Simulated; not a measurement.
# O8Hg8, a composed functional: a self-consistent calculation at fixed positions

Program: an electronic-structure code (development build), plane waves with its own PAW datasets. The cell is a slab in vacuum. It was generated, and needn't be a real material.

## Input

Lengths are in Å, energies in eV and positions fractional. Keys for the starting density, mixing and convergence are left out.

```yaml
crystal:
  lattice:
    - [3.601347, 0.0, 0.0]
    - [1.796079, 3.258011, 0.0]
    - [0.0, 0.0, 39.13246408]
  atoms:
    - { symbol: O, position: [0.610696, 0.381768, 0.21721096] }
    - { symbol: O, position: [0.360949, 0.901837, 0.29439709] }
    - { symbol: O, position: [0.16475, 0.402902, 0.36822706] }
    - { symbol: O, position: [0.91338, 0.927231, 0.44414486] }
    - { symbol: O, position: [0.70567, 0.431774, 0.51889441] }
    - { symbol: O, position: [0.473766, 0.954155, 0.59418664] }
    - { symbol: O, position: [0.221359, 0.468641, 0.66795484] }
    - { symbol: O, position: [0.986371, 0.997898, 0.74293195] }
    - { symbol: Hg, position: [0.830251, 0.639108, 0.25647611] }
    - { symbol: Hg, position: [0.601978, 0.145485, 0.3311115] }
    - { symbol: Hg, position: [0.36828, 0.673331, 0.40522063] }
    - { symbol: Hg, position: [0.141629, 0.171188, 0.48184767] }
    - { symbol: Hg, position: [0.893694, 0.719989, 0.5563814] }
    - { symbol: Hg, position: [0.687801, 0.208736, 0.62991032] }
    - { symbol: Hg, position: [0.446196, 0.740472, 0.70613934] }
    - { symbol: Hg, position: [0.22215, 0.250908, 0.78278904] }
kpoints:
  mp_grid: { grid: [6, 6, 1], shift: [0.5, 0.0, 0.0] }
magnetization:
  spin_polarized: false
scf:
  occupations: { method: fermi_dirac }
  lower_state_search: "off"
hamiltonian:
  pseudopotentials: { kind: paw }
  xc: { exchange: r2scan, correlation: pbesol }
efield:
  axis: 3
  dipole_correction: true
basis:
  ecutwfc: 500
```

## Result

- Free energy: -115271.2548 eV per cell, -7204.4534 eV per atom (its zero depends on the PAW datasets)
- Energy extrapolated to zero smearing: -115271.1296 eV per cell
- Valence electrons: 208
- k-points at the start of the run: 18
- Spin: not polarised

Electrons near each atom are the smooth valence density's integral over a sphere (radii in Å: O 0.95, Hg 1.40). The spheres may overlap, only waves up to 11 Å⁻¹ are summed, and the values aren't ionic charges.

| Atom | Electrons |
|---|---|
| O 1 | 5.30 |
| O 2 | 5.57 |
| O 3 | 5.61 |
| O 4 | 5.57 |
| O 5 | 5.61 |
| O 6 | 5.64 |
| O 7 | 5.55 |
| O 8 | 5.55 |
| Hg 9 | 18.43 |
| Hg 10 | 18.60 |
| Hg 11 | 18.53 |
| Hg 12 | 18.60 |
| Hg 13 | 18.62 |
| Hg 14 | 18.58 |
| Hg 15 | 18.51 |
| Hg 16 | 18.41 |

Long-wave Fourier components of the smooth valence density, as its integral over the cell times exp(-iG·r), in electrons:

| h k l | d, Å | Re | Im |
|---|---|---|---|
| 0 0 1 | 39.133 | -105 | 6.53 |
| 0 0 2 | 19.566 | -32.0 | 4.15 |
| 0 0 3 | 13.044 | 21.2 | -3.20 |
| 0 0 4 | 9.783 | 24.7 | -8.65 |
| 0 0 5 | 7.827 | 0.93 | 0.80 |
| 0 0 6 | 6.522 | -15.8 | 7.53 |
| 0 0 7 | 5.590 | -9.75 | 5.03 |
| 0 0 8 | 4.892 | 7.47 | -4.58 |
| 0 0 9 | 4.348 | 8.58 | -11.5 |
| 0 0 10 | 3.913 | 3.86 | -0.29 |
| 0 0 11 | 3.558 | -8.54 | 17.2 |
| 0 0 12 | 3.261 | -7.69 | 16.6 |
| 0 1 0 | 3.258 | 0.91 | -2.62 |
| 0 1 1 | 3.247 | 4.76 | 5.21 |

This state isn't known to be the ground state.
